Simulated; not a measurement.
# K2TeBr6, r2SCAN: a self-consistent calculation at fixed positions

Program: an electronic-structure code (development build), plane waves with its own PAW datasets. The cell is a known structure type with other elements put in, at an estimated volume, with no exact symmetry. It was generated, and needn't be a real material.

## Input

Lengths are in Å, energies in eV and positions fractional. Keys for the starting density, mixing and convergence are left out.

```yaml
crystal:
  lattice:
    - [0.03387967, 5.4833551, 5.6101271]
    - [5.40020049, 0.12130015, 5.52270662]
    - [5.45738751, 5.45312164, 0.06411313]
  atoms:
    - { symbol: K, position: [0.281812, 0.24383, 0.236927] }
    - { symbol: K, position: [0.733387, 0.79063, 0.751406] }
    - { symbol: Te, position: [0.032596, 0.013439, 0.978007] }
    - { symbol: Br, position: [0.750835, 0.284599, 0.21153] }
    - { symbol: Br, position: [0.284289, 0.688055, 0.250336] }
    - { symbol: Br, position: [0.274231, 0.791892, 0.707461] }
    - { symbol: Br, position: [0.690895, 0.244279, 0.771244] }
    - { symbol: Br, position: [0.237847, 0.257772, 0.747702] }
    - { symbol: Br, position: [0.756363, 0.766613, 0.232984] }
kpoints:
  mp_grid: { grid: [3, 3, 3], shift: [0.0, 0.5, 0.5] }
magnetization:
  spin_polarized: false
scf:
  occupations: { method: fermi_dirac }
  lower_state_search: "off"
hamiltonian:
  pseudopotentials: { kind: paw }
  xc: r2scan
basis:
  ecutwfc: 500
```

## Result

- Free energy: -26846.4169 eV per cell, -2982.9352 eV per atom (its zero depends on the PAW datasets)
- Energy extrapolated to zero smearing: -26846.4167 eV per cell
- Valence electrons: 76
- k-points at the start of the run: 14
- Spin: not polarised

Electrons near each atom are the smooth valence density's integral over a sphere (radii in Å: K 1.40, Te 1.40, Br 1.40). The spheres may overlap, only waves up to 11 Å⁻¹ are summed, and the values aren't ionic charges.

| Atom | Electrons |
|---|---|
| K 1 | 7.78 |
| K 2 | 7.77 |
| Te 3 | 13.78 |
| Br 4 | 6.05 |
| Br 5 | 6.01 |
| Br 6 | 6.06 |
| Br 7 | 6.01 |
| Br 8 | 6.12 |
| Br 9 | 6.05 |

Long-wave Fourier components of the smooth valence density, as its integral over the cell times exp(-iG·r), in electrons:

| h k l | d, Å | Re | Im |
|---|---|---|---|
| 1 1 1 | 6.378 | 13.8 | -1.93 |
| 1 0 0 | 6.323 | 7.51 | -2.58 |
| 0 0 1 | 6.280 | 15.3 | 1.72 |
| 0 1 0 | 6.191 | 14.3 | -1.82 |
| 1 1 0 | 5.533 | 8.21 | -1.12 |
| 0 1 1 | 5.411 | 9.35 | 2.89 |
| 1 0 1 | 5.405 | 9.51 | 1.90 |
| 2 1 1 | 3.921 | 14.5 | -9.69 |
| 1 0 -1 | 3.877 | 13.7 | -0.49 |
| 1 2 1 | 3.860 | 13.6 | 1.27 |
| 1 1 2 | 3.857 | 14.9 | -3.50 |
| 0 1 -1 | 3.814 | 13.6 | -9.15 |
| 1 -1 0 | 3.792 | 14.9 | -0.22 |
| 2 2 1 | 3.349 | 8.65 | -5.35 |

This state isn't known to be the ground state.
